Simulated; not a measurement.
# ZrGaNi2, PBE: a self-consistent calculation at fixed positions

Program: an electronic-structure code (development build), plane waves with its own PAW datasets. The cell is strained, with displaced atoms. It was generated, and needn't be a real material.

## Input

Lengths are in Å, energies in eV and positions fractional. Keys for the starting density, mixing and convergence are left out.

```yaml
crystal:
  lattice:
    - [0.005524, 2.919892, 2.956749]
    - [3.095216, -0.124207, 3.08648]
    - [3.069716, 3.024123, -0.098707]
  atoms:
    - { symbol: Zr, position: [0.496143, 0.487352, 0.490934] }
    - { symbol: Ga, position: [0.003192, 0.037289, 0.971429] }
    - { symbol: Ni, position: [0.248255, 0.262333, 0.225273] }
    - { symbol: Ni, position: [0.765195, 0.749664, 0.732653] }
kpoints:
  mp_grid: { grid: [5, 5, 5], shift: [0.0, 0.0, 0.0] }
magnetization:
  spin_polarized: false
scf:
  occupations: { method: cold, width: 0.2253 }
  lower_state_search: "off"
hamiltonian:
  pseudopotentials: { kind: paw }
  xc: pbe
basis:
  ecutwfc: 420
```

## Result

- Free energy: -19648.2419 eV per cell, -4912.0605 eV per atom (its zero depends on the PAW datasets)
- Energy extrapolated to zero smearing: -19648.2451 eV per cell
- Valence electrons: 61
- k-points at the start of the run: 63
- Spin: not polarised

Electrons near each atom are the smooth valence density's integral over a sphere (radii in Å: Zr 1.40, Ga 1.40, Ni 1.38). The spheres may overlap, only waves up to 11 Å⁻¹ are summed, and the values aren't ionic charges.

| Atom | Electrons |
|---|---|
| Zr 1 | 10.22 |
| Ga 2 | 12.27 |
| Ni 3 | 17.83 |
| Ni 4 | 17.84 |

Long-wave Fourier components of the smooth valence density, as the integral over the cell of the density times exp(-iG·r), in electrons:

| h k l | d, Å | Re | Im |
|---|---|---|---|
| 0 1 0 | 3.642 | 1.34 | -2.87 |
| 0 0 1 | 3.602 | 3.33 | 1.47 |
| 1 1 1 | 3.449 | 1.90 | -1.89 |
| 1 0 0 | 3.441 | 4.46 | -0.43 |
| 0 1 1 | 3.079 | -12.2 | -2.29 |
| 1 1 0 | 3.064 | -12.5 | 0.53 |
| 1 0 1 | 3.028 | -12.2 | -0.52 |
| 0 1 -1 | 2.239 | 33.2 | -6.80 |
| 1 2 1 | 2.183 | 33.0 | -1.04 |
| 1 -1 0 | 2.166 | 33.0 | 1.26 |
| 1 0 -1 | 2.162 | 32.7 | -5.44 |
| 1 1 2 | 2.153 | 32.5 | 5.60 |
| 2 1 1 | 2.078 | 31.9 | 0.15 |
| 1 2 0 | 1.892 | 3.58 | -3.69 |

This state isn't known to be the ground state. Spin polarisation was switched off, and a magnetic state may lie much lower.
